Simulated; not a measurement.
# HgI2, r2SCANh: a self-consistent calculation at fixed positions

Program: an electronic-structure code (development build), plane waves with its own PAW datasets. The cell is a known structure type with other elements put in, then strained and with its atoms displaced. It was generated, and needn't be a real material.

## Input

Lengths are in Å, energies in eV and positions fractional. Keys for the starting density, mixing and convergence are left out.

```yaml
crystal:
  lattice:
    - [2.149535, 3.591825, 0.000926]
    - [-2.179821, 3.609311, 0.058896]
    - [-0.093689, 0.055819, 6.883093]
  atoms:
    - { symbol: Hg, position: [0.008577, 0.013851, 0.993686] }
    - { symbol: I, position: [0.341369, 0.357103, 0.240722] }
    - { symbol: I, position: [0.586873, 0.753716, 0.764735] }
kpoints:
  mp_grid: { grid: [3, 3, 2], shift: [0, 0, 0] }
magnetization:
  spin_polarized: false
scf:
  occupations: { method: fermi_dirac }
hamiltonian:
  pseudopotentials: { kind: paw }
  xc: r2scanh
basis:
  ecutwfc: 500
```

## Result

The hybrid ran on the mesh above. Its free energy and density were then corrected to a 5×5×3 mesh, by adding the change that an r2SCAN run showed between the two meshes.

- Free energy: -28883.5811 eV per cell, -9627.8604 eV per atom (its zero depends on the PAW datasets)
- Valence electrons: 54
- k-points at the start of the run: 10
- Spin: not polarised

Electrons near each atom are the smooth valence density's integral over a sphere (radii in Å: Hg 1.40, I 1.40). The spheres may overlap, only waves up to 11 Å⁻¹ are summed, and the values aren't ionic charges.

| Atom | Electrons |
|---|---|
| Hg 1 | 18.52 |
| I 2 | 15.10 |
| I 3 | 15.13 |

Long-wave Fourier components of the smooth valence density, as the integral over the cell of the density times exp(-iG·r), in electrons:

| h k l | d, Å | Re | Im |
|---|---|---|---|
| 0 0 1 | 6.880 | 20.3 | 0.65 |
| 0 1 0 | 3.723 | 7.29 | 1.31 |
| 1 0 0 | 3.697 | -2.17 | -4.58 |
| 1 1 0 | 3.600 | 4.10 | -0.77 |
| 0 0 2 | 3.440 | -8.44 | 1.87 |
| 0 1 1 | 3.318 | -6.41 | 6.99 |
| 1 0 -1 | 3.276 | 26.8 | 2.11 |
| 1 0 1 | 3.237 | -2.57 | -3.54 |
| 0 1 -1 | 3.232 | 31.8 | -8.10 |
| 1 1 1 | 3.211 | 31.4 | -3.90 |
| 1 1 -1 | 3.169 | -6.80 | -0.27 |
| 0 1 2 | 2.567 | 13.5 | -1.16 |
| 1 0 -2 | 2.537 | 24.2 | 2.12 |
| 1 1 2 | 2.508 | 20.0 | -2.13 |

This state isn't known to be the ground state.
